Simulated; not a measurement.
# Hf2O8Pd6, a composed functional: a self-consistent calculation at fixed positions

Program: an electronic-structure code (development build), plane waves with its own PAW datasets. The cell is a known structure type with other elements put in, at an estimated volume. It was generated, and needn't be a real material.

## Input

Lengths are in Å, energies in eV and positions fractional. Keys for the starting density, mixing and convergence are left out.

```yaml
crystal:
  lattice:
    - [5.58696198, 0.0, 0.0]
    - [0.0, 5.58696198, 0.0]
    - [0.0, 0.0, 5.58696198]
  atoms:
    - { symbol: Hf, position: [0.0, 0.0, 0.0] }
    - { symbol: Hf, position: [0.5, 0.5, 0.5] }
    - { symbol: O, position: [0.25, 0.25, 0.25] }
    - { symbol: O, position: [0.25, 0.75, 0.75] }
    - { symbol: O, position: [0.75, 0.75, 0.25] }
    - { symbol: O, position: [0.75, 0.25, 0.75] }
    - { symbol: O, position: [0.75, 0.75, 0.75] }
    - { symbol: O, position: [0.75, 0.25, 0.25] }
    - { symbol: O, position: [0.25, 0.25, 0.75] }
    - { symbol: O, position: [0.25, 0.75, 0.25] }
    - { symbol: Pd, position: [0.25, 0.0, 0.5] }
    - { symbol: Pd, position: [0.5, 0.75, 0.0] }
    - { symbol: Pd, position: [0.75, 0.0, 0.5] }
    - { symbol: Pd, position: [0.5, 0.25, 0.0] }
    - { symbol: Pd, position: [0.0, 0.5, 0.75] }
    - { symbol: Pd, position: [0.0, 0.5, 0.25] }
kpoints:
  mp_grid: { grid: [3, 3, 3], shift: [0.0, 0.0, 0.0] }
magnetization:
  spin_polarized: false
scf:
  occupations: { method: methfessel_paxton, width: 0.0632 }
  lower_state_search: "off"
hamiltonian:
  pseudopotentials: { kind: paw }
  xc: { exchange: r2scan, correlation: pbesol }
basis:
  ecutwfc: 500
```

## Result

- Free energy: -78008.7885 eV per cell, -4875.5493 eV per atom (its zero depends on the PAW datasets)
- Energy extrapolated to zero smearing: -78008.7848 eV per cell
- Valence electrons: 208
- k-points at the start of the run: 4
- Spin: not polarised

Electrons near each atom are the smooth valence density's integral over a sphere (radii in Å: Hf 1.40, O 0.95, Pd 1.40). The spheres may overlap, only waves up to 11 Å⁻¹ are summed, and the values aren't ionic charges.

| Atom | Electrons |
|---|---|
| Hf 1 | 23.64 |
| Hf 2 | 23.64 |
| O 3 | 5.84 |
| O 4 | 5.84 |
| O 5 | 5.84 |
| O 6 | 5.84 |
| O 7 | 5.84 |
| O 8 | 5.84 |
| O 9 | 5.84 |
| O 10 | 5.84 |
| Pd 11 | 18.05 |
| Pd 12 | 18.05 |
| Pd 13 | 18.05 |
| Pd 14 | 18.05 |
| Pd 15 | 18.05 |
| Pd 16 | 18.05 |

Long-wave Fourier components of the smooth valence density, as its integral over the cell times exp(-iG·r), in electrons:

| h k l | d, Å | Re | Im |
|---|---|---|---|
| 0 1 1 | 3.951 | 12.2 | 0.00 |
| 0 1 -1 | 3.951 | 12.2 | 0.00 |
| 1 0 1 | 3.951 | 12.2 | 0.00 |
| 1 0 -1 | 3.951 | 12.2 | 0.00 |
| 1 1 0 | 3.951 | 12.2 | 0.00 |
| 1 -1 0 | 3.951 | 12.2 | 0.00 |
| 0 0 2 | 2.793 | 21.5 | 0.00 |
| 0 2 0 | 2.793 | 21.5 | 0.00 |
| 2 0 0 | 2.793 | 21.5 | 0.00 |
| 0 1 2 | 2.499 | 39.5 | 0.00 |
| 0 1 -2 | 2.499 | 39.5 | 0.00 |
| 0 2 1 | 2.499 | -39.5 | 0.00 |
| 0 2 -1 | 2.499 | -39.5 | 0.00 |
| 1 0 2 | 2.499 | -39.5 | 0.00 |

This state isn't known to be the ground state.
